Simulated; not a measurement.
# S8TlZr5, r2SCAN: a self-consistent calculation at fixed positions

Program: an electronic-structure code (development build), plane waves with its own PAW datasets. The cell is a known structure type with other elements put in, at an estimated volume. It was generated, and needn't be a real material.

## Input

Lengths are in Å, energies in eV and positions fractional. Keys for the starting density, mixing and convergence are left out.

```yaml
crystal:
  lattice:
    - [0.0, 3.375879, 0.0]
    - [8.930585, -1.687939, 0.0]
    - [2.098833, 0.0, -8.455651]
  atoms:
    - { symbol: S, position: [0.2955, 0.519, 0.6589] }
    - { symbol: S, position: [0.7765, 0.481, 0.3411] }
    - { symbol: Tl, position: [0.0, 0.0, 0.0] }
    - { symbol: Zr, position: [0.555, 0.0, 0.5] }
    - { symbol: Zr, position: [0.1947, 0.3014, 0.5088] }
    - { symbol: Zr, position: [0.8933, 0.6986, 0.4912] }
    - { symbol: S, position: [0.6219, 0.1698, 0.6832] }
    - { symbol: S, position: [0.4521, 0.8302, 0.3168] }
    - { symbol: S, position: [0.7024, 0.3228, 0.9987] }
    - { symbol: S, position: [0.3796, 0.6772, 0.0013] }
    - { symbol: Zr, position: [0.8296, 0.5812, 0.8538] }
    - { symbol: Zr, position: [0.2484, 0.4188, 0.1462] }
    - { symbol: S, position: [0.9471, 0.8522, 0.6756] }
    - { symbol: S, position: [0.0949, 0.1478, 0.3244] }
kpoints:
  mp_grid: { grid: [5, 2, 2], shift: [0.0, 0.5, 0.5] }
magnetization:
  spin_polarized: false
scf:
  occupations: { method: fermi_dirac }
  lower_state_search: "off"
hamiltonian:
  pseudopotentials: { kind: paw }
  xc: r2scan
basis:
  ecutwfc: 500
```

## Result

- Free energy: -39699.9118 eV per cell, -2835.7080 eV per atom (its zero depends on the PAW datasets)
- Energy extrapolated to zero smearing: -39699.8079 eV per cell
- Valence electrons: 121
- k-points at the start of the run: 10
- Spin: not polarised

Electrons near each atom are the smooth valence density's integral over a sphere (radii in Å: S 1.32, Tl 1.40, Zr 1.40). The spheres may overlap, only waves up to 11 Å⁻¹ are summed, and the values aren't ionic charges.

| Atom | Electrons |
|---|---|
| S 1 | 5.72 |
| S 2 | 5.72 |
| Tl 3 | 11.16 |
| Zr 4 | 10.59 |
| Zr 5 | 10.53 |
| Zr 6 | 10.53 |
| S 7 | 5.68 |
| S 8 | 5.68 |
| S 9 | 5.70 |
| S 10 | 5.70 |
| Zr 11 | 10.53 |
| Zr 12 | 10.53 |
| S 13 | 5.78 |
| S 14 | 5.78 |

Long-wave Fourier components of the smooth valence density, as its integral over the cell times exp(-iG·r), in electrons:

| h k l | d, Å | Re | Im |
|---|---|---|---|
| 0 1 0 | 8.668 | -6.91 | 0.00 |
| 0 0 1 | 8.456 | -11.7 | 0.00 |
| 0 1 1 | 6.947 | -14.2 | 0.00 |
| 0 1 -1 | 5.434 | -0.28 | 0.00 |
| 0 2 0 | 4.334 | 9.14 | 0.00 |
| 0 2 1 | 4.300 | 24.5 | 0.00 |
| 0 0 2 | 4.228 | 23.7 | 0.00 |
| 0 1 2 | 4.222 | 1.75 | 0.00 |
| 0 2 -1 | 3.527 | 1.71 | 0.00 |
| 0 1 -2 | 3.484 | 16.2 | 0.00 |
| 0 2 2 | 3.473 | 10.4 | 0.00 |
| 1 0 0 | 3.314 | 8.80 | 0.77 |
| 1 -1 0 | 3.314 | 8.80 | 0.77 |
| 1 0 1 | 3.135 | -4.10 | 1.96 |

This state isn't known to be the ground state.
